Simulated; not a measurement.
# Cl8Os2, a composed functional: a self-consistent calculation at fixed positions

Program: an electronic-structure code (development build), plane waves with its own PAW datasets. The cell is strained, with displaced atoms. It was generated, and needn't be a real material.

## Input

Lengths are in Å, energies in eV and positions fractional. Keys for the starting density, mixing and convergence are left out.

```yaml
crystal:
  lattice:
    - [3.995111, 4.172659, 0.00454]
    - [3.978633, -4.156967, 0.000592]
    - [-0.004608, -0.003376, -7.169933]
  atoms:
    - { symbol: Cl, position: [0.188613, 0.807697, 0.250493] }
    - { symbol: Cl, position: [0.193847, 0.83039, 0.749005] }
    - { symbol: Cl, position: [0.813571, 0.190947, 0.258433] }
    - { symbol: Cl, position: [0.806457, 0.190202, 0.737143] }
    - { symbol: Os, position: [0.000726, 0.003895, 0.995664] }
    - { symbol: Os, position: [0.002492, 0.99121, 0.497515] }
    - { symbol: Cl, position: [0.283278, 0.278287, 0.991941] }
    - { symbol: Cl, position: [0.285286, 0.285248, 0.502416] }
    - { symbol: Cl, position: [0.714152, 0.710698, 0.996963] }
    - { symbol: Cl, position: [0.719031, 0.709729, 0.500389] }
kpoints:
  mp_grid: { grid: [3, 3, 3], shift: [0.5, 0.5, 0.0] }
magnetization:
  spin_polarized: false
scf:
  occupations: { method: fermi_dirac }
  lower_state_search: "off"
hamiltonian:
  pseudopotentials: { kind: paw }
  xc:
    exchange: { pbe: { weight: 1.0, kappa: 1.157, mu: 0.1223 } }
    correlation: pbe
basis:
  ecutwfc: 420
```

## Result

- Free energy: -30944.5511 eV per cell, -3094.4551 eV per atom (its zero depends on the PAW datasets)
- Energy extrapolated to zero smearing: -30944.3501 eV per cell
- Valence electrons: 88
- k-points at the start of the run: 14
- Spin: not polarised

Electrons near each atom are the smooth valence density's integral over a sphere (radii in Å: Cl 1.28, Os 1.40). The spheres may overlap, only waves up to 11 Å⁻¹ are summed, and the values aren't ionic charges.

| Atom | Electrons |
|---|---|
| Cl 1 | 6.24 |
| Cl 2 | 6.30 |
| Cl 3 | 6.24 |
| Cl 4 | 6.23 |
| Os 5 | 14.88 |
| Os 6 | 15.00 |
| Cl 7 | 6.24 |
| Cl 8 | 6.20 |
| Cl 9 | 6.19 |
| Cl 10 | 6.22 |

Long-wave Fourier components of the smooth valence density, as its integral over the cell times exp(-iG·r), in electrons:

| h k l | d, Å | Re | Im |
|---|---|---|---|
| 0 0 1 | 7.170 | -0.90 | 0.69 |
| 1 0 0 | 5.771 | 30.3 | -0.28 |
| 0 1 0 | 5.749 | 30.5 | -0.02 |
| 1 0 -1 | 4.499 | -0.55 | -0.14 |
| 1 0 1 | 4.492 | -0.15 | -0.78 |
| 0 1 -1 | 4.486 | -0.54 | -1.09 |
| 0 1 1 | 4.484 | 0.52 | 0.35 |
| 1 -1 0 | 4.165 | 28.8 | -1.47 |
| 1 1 0 | 3.987 | 23.6 | -0.89 |
| 1 -1 -1 | 3.603 | 0.01 | -0.10 |
| 1 -1 1 | 3.600 | 0.90 | 1.35 |
| 0 0 2 | 3.585 | 20.9 | 1.08 |
| 1 1 -1 | 3.486 | -1.08 | -0.77 |
| 1 1 1 | 3.482 | -0.17 | -1.30 |

This state isn't known to be the ground state.
